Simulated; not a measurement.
# Ti2B4, a composed functional: a self-consistent calculation at fixed positions

Program: an electronic-structure code (development build), plane waves with its own PAW datasets. The cell is a slab in vacuum. It was generated, and needn't be a real material.

## Input

Lengths are in Å, energies in eV and positions fractional. Keys for the starting density, mixing and convergence are left out.

```yaml
crystal:
  lattice:
    - [3.233871, 0.0, 0.0]
    - [0.001698, -3.052606, 0.0]
    - [0.0, 0.0, 18.128113]
  atoms:
    - { symbol: Ti, position: [0.001579, 0.235792, 0.070486] }
    - { symbol: Ti, position: [0.994226, 0.793366, 0.207439] }
    - { symbol: B, position: [0.602842, 0.735401, 0.121204] }
    - { symbol: B, position: [0.539221, 0.245675, 0.26837] }
    - { symbol: B, position: [0.534709, 0.803845, 0.022445] }
    - { symbol: B, position: [0.486902, 0.265621, 0.168489] }
kpoints:
  mp_grid: { grid: [6, 6, 1], shift: [0.5, 0.5, 0.0] }
magnetization:
  spin_polarized: false
scf:
  occupations: { method: fermi_dirac }
  lower_state_search: "off"
hamiltonian:
  pseudopotentials: { kind: paw }
  xc:
    exchange: { pbe: { weight: 1.0, kappa: 1.173, mu: 0.1158 } }
    correlation: lyp
basis:
  ecutwfc: 420
```

## Result

- Free energy: -5544.7993 eV per cell, -924.1332 eV per atom (its zero depends on the PAW datasets)
- Energy extrapolated to zero smearing: -5544.7544 eV per cell
- Valence electrons: 36
- k-points at the start of the run: 18
- Spin: not polarised

Electrons near each atom are the smooth valence density's integral over a sphere (radii in Å: Ti 1.40, B 1.15). The spheres may overlap, only waves up to 11 Å⁻¹ are summed, and the values aren't ionic charges.

| Atom | Electrons |
|---|---|
| Ti 1 | 11.33 |
| Ti 2 | 11.43 |
| B 3 | 3.49 |
| B 4 | 2.47 |
| B 5 | 2.61 |
| B 6 | 3.37 |

Long-wave Fourier components of the smooth valence density, as its integral over the cell times exp(-iG·r), in electrons:

| h k l | d, Å | Re | Im |
|---|---|---|---|
| 0 0 1 | 18.128 | 19.9 | -24.3 |
| 0 0 2 | 9.064 | -3.88 | -19.6 |
| 0 0 3 | 6.043 | -6.06 | -3.39 |
| 0 0 4 | 4.532 | 3.03 | -1.26 |
| 0 0 5 | 3.626 | 3.07 | -8.50 |
| 1 0 0 | 3.234 | 9.86 | 1.81 |
| 1 0 1 | 3.184 | 7.29 | -6.01 |
| 1 0 -1 | 3.184 | 4.81 | 7.87 |
| 0 1 0 | 3.053 | 2.97 | -0.26 |
| 1 0 2 | 3.046 | -0.10 | -7.25 |
| 1 0 -2 | 3.046 | -1.94 | 6.78 |
| 0 0 6 | 3.021 | -5.22 | -9.74 |
| 0 1 1 | 3.010 | 3.75 | -5.11 |
| 0 1 -1 | 3.010 | -0.88 | -0.88 |

This state isn't known to be the ground state.
